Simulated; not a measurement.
# In2Fe2O6, r2SCAN with spin-orbit coupling: a self-consistent calculation at fixed positions

Program: an electronic-structure code (development build), plane waves with its own PAW datasets. The cell is strained, with displaced atoms. It was generated, and needn't be a real material.

## Input

Lengths are in Å, energies in eV and positions fractional. Keys for the starting density, mixing and convergence are left out.

```yaml
crystal:
  lattice:
    - [3.31869, 2.3e-05, -0.00213]
    - [-1.659325, 2.884019, 0.00191]
    - [-0.007795, 0.00357, 12.198073]
  atoms:
    - { symbol: In, position: [0.021132, 0.999147, 0.005945] }
    - { symbol: In, position: [0.001908, 0.010006, 0.498027] }
    - { symbol: Fe, position: [0.659366, 0.341434, 0.252539] }
    - { symbol: Fe, position: [0.360682, 0.693012, 0.746548] }
    - { symbol: O, position: [0.655984, 0.337285, 0.084366] }
    - { symbol: O, position: [0.335613, 0.683439, 0.583461] }
    - { symbol: O, position: [0.659997, 0.333863, 0.415651] }
    - { symbol: O, position: [0.313147, 0.657928, 0.911289] }
    - { symbol: O, position: [0.994152, 0.994804, 0.251751] }
    - { symbol: O, position: [0.98431, 0.001729, 0.749218] }
kpoints:
  mp_grid: { grid: [6, 6, 2], shift: [0.0, 0.0, 0.5] }
magnetization:
  noncollinear: true
  spin_orbit: true
scf:
  occupations: { method: cold, width: 0.0149 }
hamiltonian:
  pseudopotentials: { kind: paw_fr }
  xc: r2scan
basis:
  ecutwfc: 500
```

## Result

- Free energy: -23582.1366 eV per cell, -2358.2137 eV per atom (its zero depends on the PAW datasets)
- Energy extrapolated to zero smearing: -23582.1365 eV per cell
- Valence electrons: 94
- k-points at the start of the run: 36
- Spin: spinor wavefunctions, with every site's spin moment under 0.01 μB

Electrons near each atom are the smooth valence density's integral over a sphere (radii in Å: In 1.40, Fe 1.40, O 0.95). The spheres may overlap, only waves up to 11 Å⁻¹ are summed, and the values aren't ionic charges.

| Atom | Electrons |
|---|---|
| In 1 | 11.62 |
| In 2 | 11.63 |
| Fe 3 | 16.15 |
| Fe 4 | 16.23 |
| O 5 | 5.75 |
| O 6 | 5.74 |
| O 7 | 5.75 |
| O 8 | 5.69 |
| O 9 | 5.68 |
| O 10 | 5.67 |

Long-wave Fourier components of the smooth valence density, as its integral over the cell times exp(-iG·r), in electrons:

| h k l | d, Å | Re | Im |
|---|---|---|---|
| 0 0 1 | 12.198 | -0.78 | -0.50 |
| 0 0 2 | 6.099 | -7.19 | -0.44 |
| 0 0 3 | 4.066 | 1.12 | -1.33 |
| 0 0 4 | 3.050 | 36.8 | -0.92 |
| 0 1 0 | 2.884 | 4.67 | 0.87 |
| 1 0 0 | 2.877 | 1.33 | -0.06 |
| 1 -1 0 | 2.877 | 4.24 | -1.28 |
| 0 1 1 | 2.807 | -27.3 | 1.96 |
| 0 1 -1 | 2.806 | 26.4 | -1.78 |
| 1 -1 -1 | 2.801 | 27.7 | 0.38 |
| 1 0 -1 | 2.800 | -24.3 | 0.07 |
| 1 0 1 | 2.799 | 25.4 | -2.12 |
| 1 -1 1 | 2.799 | -27.1 | -3.35 |
| 0 1 2 | 2.608 | 11.5 | -2.34 |

A later search on this cell and these settings reached a lower state, so the state above isn't the ground state.
